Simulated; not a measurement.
# Sn6Tl8, PBE: a self-consistent calculation at fixed positions

Program: an electronic-structure code (development build), plane waves with its own PAW datasets. The cell is a known structure type with other elements put in, then strained and with its atoms displaced. It was generated, and needn't be a real material.

## Input

Lengths are in Å, energies in eV and positions fractional. Keys for the starting density, mixing and convergence are left out.

```yaml
crystal:
  lattice:
    - [-0.066115, 4.100359, 0.0231]
    - [8.033715, -2.183909, 0.080873]
    - [1.842594, -0.094625, -10.962409]
  atoms:
    - { symbol: Sn, position: [0.02874, 0.171062, 0.742574] }
    - { symbol: Sn, position: [0.992941, 0.862636, 0.253704] }
    - { symbol: Tl, position: [0.060622, 0.047727, 0.998547] }
    - { symbol: Sn, position: [0.736882, 0.58262, 0.642712] }
    - { symbol: Sn, position: [0.096574, 0.314854, 0.365802] }
    - { symbol: Tl, position: [0.004809, 0.001019, 0.474699] }
    - { symbol: Tl, position: [0.448828, 0.873762, 0.718432] }
    - { symbol: Tl, position: [0.555979, 0.099433, 0.276379] }
    - { symbol: Tl, position: [0.144496, 0.476268, 0.824196] }
    - { symbol: Tl, position: [0.764484, 0.582437, 0.168806] }
    - { symbol: Sn, position: [0.354229, 0.732066, 0.976315] }
    - { symbol: Sn, position: [0.58493, 0.248511, 0.999369] }
    - { symbol: Tl, position: [0.614112, 0.310874, 0.550096] }
    - { symbol: Tl, position: [0.243026, 0.667404, 0.442834] }
kpoints:
  mp_grid: { grid: [5, 3, 2], shift: [0.0, 0.0, 0.5] }
magnetization:
  spin_polarized: false
scf:
  occupations: { method: fermi_dirac }
  lower_state_search: "off"
hamiltonian:
  pseudopotentials: { kind: paw }
  xc: pbe
basis:
  ecutwfc: 420
```

## Result

- Free energy: -127689.2381 eV per cell, -9120.6599 eV per atom (its zero depends on the PAW datasets)
- Energy extrapolated to zero smearing: -127689.1305 eV per cell
- Valence electrons: 188
- k-points at the start of the run: 15
- Spin: not polarised

Electrons near each atom are the smooth valence density's integral over a sphere (radii in Å: Sn 1.40, Tl 1.40). The spheres may overlap, only waves up to 11 Å⁻¹ are summed, and the values aren't ionic charges.

| Atom | Electrons |
|---|---|
| Sn 1 | 12.27 |
| Sn 2 | 12.49 |
| Tl 3 | 11.63 |
| Sn 4 | 12.39 |
| Sn 5 | 12.40 |
| Tl 6 | 11.47 |
| Tl 7 | 11.32 |
| Tl 8 | 11.54 |
| Tl 9 | 11.48 |
| Tl 10 | 11.37 |
| Sn 11 | 12.19 |
| Sn 12 | 12.45 |
| Tl 13 | 11.53 |
| Tl 14 | 11.38 |

Long-wave Fourier components of the smooth valence density, as its integral over the cell times exp(-iG·r), in electrons:

| h k l | d, Å | Re | Im |
|---|---|---|---|
| 0 0 1 | 10.982 | -7.56 | 0.31 |
| 0 1 0 | 7.903 | 5.56 | -5.64 |
| 0 1 1 | 6.941 | 8.12 | -8.02 |
| 0 1 -1 | 5.992 | 0.34 | 13.1 |
| 0 0 2 | 5.491 | 1.16 | 6.16 |
| 0 1 2 | 4.875 | 7.65 | 0.09 |
| 0 1 -2 | 4.215 | -11.6 | -11.2 |
| 1 -1 0 | 3.997 | -1.82 | -3.51 |
| 0 2 0 | 3.951 | -7.56 | -13.3 |
| 1 0 0 | 3.938 | 12.7 | -4.38 |
| 0 2 1 | 3.915 | -3.15 | -5.38 |
| 1 -1 -1 | 3.818 | 13.4 | 3.96 |
| 1 0 1 | 3.739 | -2.88 | -11.0 |
| 1 -1 1 | 3.696 | -22.0 | -4.81 |

This state isn't known to be the ground state.
